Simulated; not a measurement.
# Pb6I6Br2S6Y2Na2, a composed functional: a self-consistent calculation at fixed positions

Program: an electronic-structure code (development build), plane waves with its own PAW datasets. The cell is a stack of two films. It was generated, and needn't be a real material.

## Input

Lengths are in Å, energies in eV and positions fractional. Keys for the starting density, mixing and convergence are left out.

```yaml
crystal:
  lattice:
    - [7.895789, -0.03874, -0.083096]
    - [-0.021068, 4.248457, -0.038393]
    - [-0.24136, -0.205067, 22.383906]
  atoms:
    - { symbol: Pb, position: [0.325813, 0.132098, 0.467141] }
    - { symbol: Pb, position: [0.695868, 0.633876, 0.568027] }
    - { symbol: Pb, position: [0.777057, 0.131092, 0.354094] }
    - { symbol: Pb, position: [0.245094, 0.625449, 0.676893] }
    - { symbol: Pb, position: [0.395451, 0.634088, 0.178434] }
    - { symbol: Pb, position: [0.916423, 0.142967, 0.113824] }
    - { symbol: I, position: [0.000891, 0.628399, 0.417416] }
    - { symbol: I, position: [0.024389, 0.135411, 0.612661] }
    - { symbol: I, position: [0.147403, 0.622063, 0.053577] }
    - { symbol: I, position: [0.159064, 0.131602, 0.240416] }
    - { symbol: I, position: [0.481538, 0.632783, 0.344426] }
    - { symbol: I, position: [0.533369, 0.122327, 0.687031] }
    - { symbol: Br, position: [0.519808, 0.133683, 0.089473] }
    - { symbol: Br, position: [0.781389, 0.632727, 0.204327] }
    - { symbol: S, position: [0.655362, 0.127105, 0.481928] }
    - { symbol: S, position: [0.36803, 0.630378, 0.551342] }
    - { symbol: "Y", position: [0.863781, 0.391142, 0.781898] }
    - { symbol: "Y", position: [0.700832, 0.893963, 0.899933] }
    - { symbol: S, position: [0.547756, 0.394728, 0.841935] }
    - { symbol: S, position: [0.394558, 0.89116, 0.96413] }
    - { symbol: S, position: [0.015141, 0.889462, 0.838346] }
    - { symbol: S, position: [0.85826, 0.40599, 0.960583] }
    - { symbol: Na, position: [0.362188, 0.89887, 0.77944] }
    - { symbol: Na, position: [0.202782, 0.393433, 0.900904] }
kpoints:
  mp_grid: { grid: [3, 4, 1], shift: [0.5, 0.0, 0.5] }
magnetization:
  spin_polarized: false
scf:
  occupations: { method: fermi_dirac }
  lower_state_search: "off"
hamiltonian:
  pseudopotentials: { kind: paw }
  xc: { exchange: pbe, correlation: lda }
basis:
  ecutwfc: 420
```

## Result

- Free energy: -139420.5006 eV per cell, -5809.1875 eV per atom (its zero depends on the PAW datasets)
- Energy extrapolated to zero smearing: -139420.3534 eV per cell
- Valence electrons: 276
- k-points at the start of the run: 7
- Spin: not polarised

Electrons near each atom are the smooth valence density's integral over a sphere (radii in Å: Pb 1.40, I 1.40, Br 1.40, S 1.32, Y 1.40, Na 1.40). The spheres may overlap, only waves up to 11 Å⁻¹ are summed, and the values aren't ionic charges.

| Atom | Electrons |
|---|---|
| Pb 1 | 11.91 |
| Pb 2 | 11.93 |
| Pb 3 | 11.85 |
| Pb 4 | 11.99 |
| Pb 5 | 11.83 |
| Pb 6 | 11.83 |
| I 7 | 15.18 |
| I 8 | 15.15 |
| I 9 | 15.10 |
| I 10 | 15.15 |
| I 11 | 15.15 |
| I 12 | 15.22 |
| Br 13 | 6.06 |
| Br 14 | 6.10 |
| S 15 | 5.31 |
| S 16 | 5.33 |
| Y 17 | 8.78 |
| Y 18 | 8.81 |
| S 19 | 5.40 |
| S 20 | 5.15 |
| S 21 | 5.38 |
| S 22 | 5.28 |
| Na 23 | 8.39 |
| Na 24 | 8.23 |

Long-wave Fourier components of the smooth valence density, as its integral over the cell times exp(-iG·r), in electrons:

| h k l | d, Å | Re | Im |
|---|---|---|---|
| 0 0 1 | 22.377 | -16.5 | -0.84 |
| 0 0 2 | 11.189 | -5.79 | -7.43 |
| 1 0 0 | 7.894 | -0.39 | -16.4 |
| 1 0 -1 | 7.495 | 14.5 | 1.60 |
| 0 0 3 | 7.459 | 3.19 | -7.95 |
| 1 0 1 | 7.395 | 7.18 | -15.7 |
| 1 0 -2 | 6.516 | 30.2 | 11.2 |
| 1 0 2 | 6.386 | -4.05 | -0.94 |
| 0 0 4 | 5.594 | -31.3 | 9.38 |
| 1 0 -3 | 5.481 | -0.18 | -1.39 |
| 1 0 3 | 5.364 | -5.41 | -4.81 |
| 1 0 -4 | 4.611 | -30.1 | -16.5 |
| 1 0 4 | 4.519 | 6.67 | -31.6 |
| 0 0 5 | 4.476 | 4.11 | -7.76 |

This state isn't known to be the ground state.
